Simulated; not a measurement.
# SbFe2Na3O6, PBE +U: a self-consistent calculation at fixed positions

Program: an electronic-structure code (development build), plane waves with its own PAW datasets. The cell is strained, with displaced atoms. It was generated, and needn't be a real material.

## Input

Lengths are in Å, energies in eV and positions fractional. Keys for the starting density, mixing and convergence are left out.

```yaml
crystal:
  lattice:
    - [2.834099, 4.717502, 0.012639]
    - [2.698637, -4.639225, 0.014202]
    - [1.822807, 0.027083, -5.438063]
  atoms:
    - { symbol: Sb, position: [0.971955, 0.020039, 0.004686] }
    - { symbol: Fe, position: [0.730094, 0.398218, 0.980713] }
    - { symbol: Fe, position: [0.320858, 0.650603, 0.953082] }
    - { symbol: Na, position: [0.489191, 0.523285, 0.468374] }
    - { symbol: Na, position: [0.834338, 0.217301, 0.499861] }
    - { symbol: Na, position: [0.148386, 0.847641, 0.493152] }
    - { symbol: O, position: [0.593013, 0.902471, 0.215873] }
    - { symbol: O, position: [0.095389, 0.37993, 0.765485] }
    - { symbol: O, position: [0.37219, 0.060321, 0.811391] }
    - { symbol: O, position: [0.971775, 0.633587, 0.21508] }
    - { symbol: O, position: [0.731982, 0.801305, 0.835957] }
    - { symbol: O, position: [0.285509, 0.258258, 0.19435] }
kpoints:
  mp_grid: { grid: [4, 4, 4], shift: [0.5, 0.5, 0.5] }
magnetization:
  spin_polarized: true
scf:
  occupations: { method: fermi_dirac, width: 0.0727 }
hamiltonian:
  pseudopotentials: { kind: paw }
  xc: pbe
  hubbard:
    projectors: all-electron-ortho-atomic
    sites: [{ species: Fe, l: d, u_eff: 5.13 }]
basis:
  ecutwfc: 420
```

## Result

- Free energy: -23305.5830 eV per cell, -1942.1319 eV per atom (its zero depends on the PAW datasets)
- Energy extrapolated to zero smearing: -23305.5830 eV per cell
- Valence electrons: 110
- k-points at the start of the run: 32
- Spin: collinear
- Total spin moment of the cell: about 0.0 μB

Electrons near each atom are the smooth valence density's integral over a sphere (radii in Å: Sb 1.40, Fe 1.40, Na 1.40, O 0.95). The spheres may overlap, only waves up to 11 Å⁻¹ are summed, and the values aren't ionic charges. The spin moments are the program's own, from other spheres that don't overlap.

| Atom | Electrons | Spin moment, μB |
|---|---|---|
| Sb 1 | 13.99 | 0.00 |
| Fe 2 | 15.12 | -3.46 |
| Fe 3 | 15.67 | 3.29 |
| Na 4 | 8.61 | 0.00 |
| Na 5 | 8.48 | 0.00 |
| Na 6 | 8.49 | 0.00 |
| O 7 | 5.69 | -0.02 |
| O 8 | 5.80 | 0.02 |
| O 9 | 5.63 | 0.02 |
| O 10 | 5.66 | -0.01 |
| O 11 | 5.86 | 0.00 |
| O 12 | 5.63 | 0.01 |

Long-wave Fourier components of the smooth valence density, as its integral over the cell times exp(-iG·r), in electrons:

| h k l | d, Å | Re | Im |
|---|---|---|---|
| 0 0 1 | 5.447 | 25.7 | 2.74 |
| 1 -1 0 | 4.677 | -0.63 | 5.01 |
| 1 0 0 | 4.634 | 4.14 | 0.12 |
| 0 1 0 | 4.528 | -5.58 | 2.50 |
| 1 0 1 | 4.139 | 3.70 | 3.36 |
| 0 1 1 | 4.062 | -1.96 | 1.59 |
| 1 -1 1 | 3.549 | -3.79 | -0.51 |
| 1 -1 -1 | 3.547 | 5.15 | 5.94 |
| 1 0 -1 | 3.128 | -1.60 | 3.10 |
| 0 1 -1 | 3.096 | -4.44 | 2.93 |
| 0 0 2 | 2.723 | 25.7 | 12.3 |
| 1 1 1 | 2.723 | 5.16 | -0.28 |
| 2 -1 0 | 2.714 | 2.96 | -6.04 |
| 1 0 2 | 2.696 | 3.94 | -0.42 |

This state isn't known to be the ground state.
